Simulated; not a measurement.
# FeSnAg2S4, PBE: a self-consistent calculation at fixed positions

Program: an electronic-structure code (development build), plane waves with its own PAW datasets. The cell is disordered. It was generated, and needn't be a real material.

## Input

Lengths are in Å, energies in eV and positions fractional. Keys for the starting density, mixing and convergence are left out.

```yaml
crystal:
  lattice:
    - [5.815791, 0.711489, 0.116055]
    - [0.595004, 5.824927, -0.167144]
    - [0.109204, -0.236682, 5.685819]
  atoms:
    - { symbol: Fe, position: [0.577344, 0.497099, 0.557808] }
    - { symbol: Sn, position: [0.116708, 0.863876, 0.521309] }
    - { symbol: Ag, position: [0.033877, 0.187032, 0.026984] }
    - { symbol: Ag, position: [0.817364, 0.730481, 0.960244] }
    - { symbol: S, position: [0.32223, 0.64471, 0.046835] }
    - { symbol: S, position: [0.496568, 0.065098, 0.36002] }
    - { symbol: S, position: [0.074649, 0.364473, 0.51443] }
    - { symbol: S, position: [0.523529, 0.199666, 0.920047] }
kpoints:
  mp_grid: { grid: [3, 3, 3], shift: [0.0, 0.0, 0.0] }
magnetization:
  spin_polarized: false
scf:
  occupations: { method: fermi_dirac }
  lower_state_search: "off"
hamiltonian:
  pseudopotentials: { kind: paw }
  xc: pbe
basis:
  ecutwfc: 420
```

## Result

- Free energy: -29288.1831 eV per cell, -3661.0229 eV per atom (its zero depends on the PAW datasets)
- Energy extrapolated to zero smearing: -29287.9875 eV per cell
- Valence electrons: 92
- k-points at the start of the run: 14
- Spin: not polarised

Electrons near each atom are the smooth valence density's integral over a sphere (radii in Å: Fe 1.40, Sn 1.40, Ag 1.40, S 1.32). The spheres may overlap, only waves up to 11 Å⁻¹ are summed, and the values aren't ionic charges.

| Atom | Electrons |
|---|---|
| Fe 1 | 14.84 |
| Sn 2 | 11.95 |
| Ag 3 | 17.77 |
| Ag 4 | 17.79 |
| S 5 | 4.97 |
| S 6 | 4.98 |
| S 7 | 5.03 |
| S 8 | 4.95 |

Long-wave Fourier components of the smooth valence density, as its integral over the cell times exp(-iG·r), in electrons:

| h k l | d, Å | Re | Im |
|---|---|---|---|
| 1 0 0 | 5.708 | 11.9 | 4.79 |
| 0 1 0 | 5.696 | -2.51 | 3.39 |
| 0 0 1 | 5.671 | 8.76 | 5.66 |
| 1 1 0 | 4.577 | 6.11 | -10.6 |
| 0 1 -1 | 4.184 | 14.0 | 4.04 |
| 1 0 1 | 4.128 | 11.6 | 7.95 |
| 1 0 -1 | 3.926 | 24.1 | 12.0 |
| 0 1 1 | 3.872 | 3.47 | -9.55 |
| 1 -1 0 | 3.644 | 24.0 | -9.07 |
| 1 1 -1 | 3.600 | -20.5 | -3.85 |
| 1 1 1 | 3.524 | -23.9 | 0.63 |
| 1 -1 1 | 3.186 | 16.4 | 22.8 |
| 1 -1 -1 | 2.958 | 1.26 | 8.85 |
| 2 0 0 | 2.854 | 14.5 | -13.3 |

This state isn't known to be the ground state.
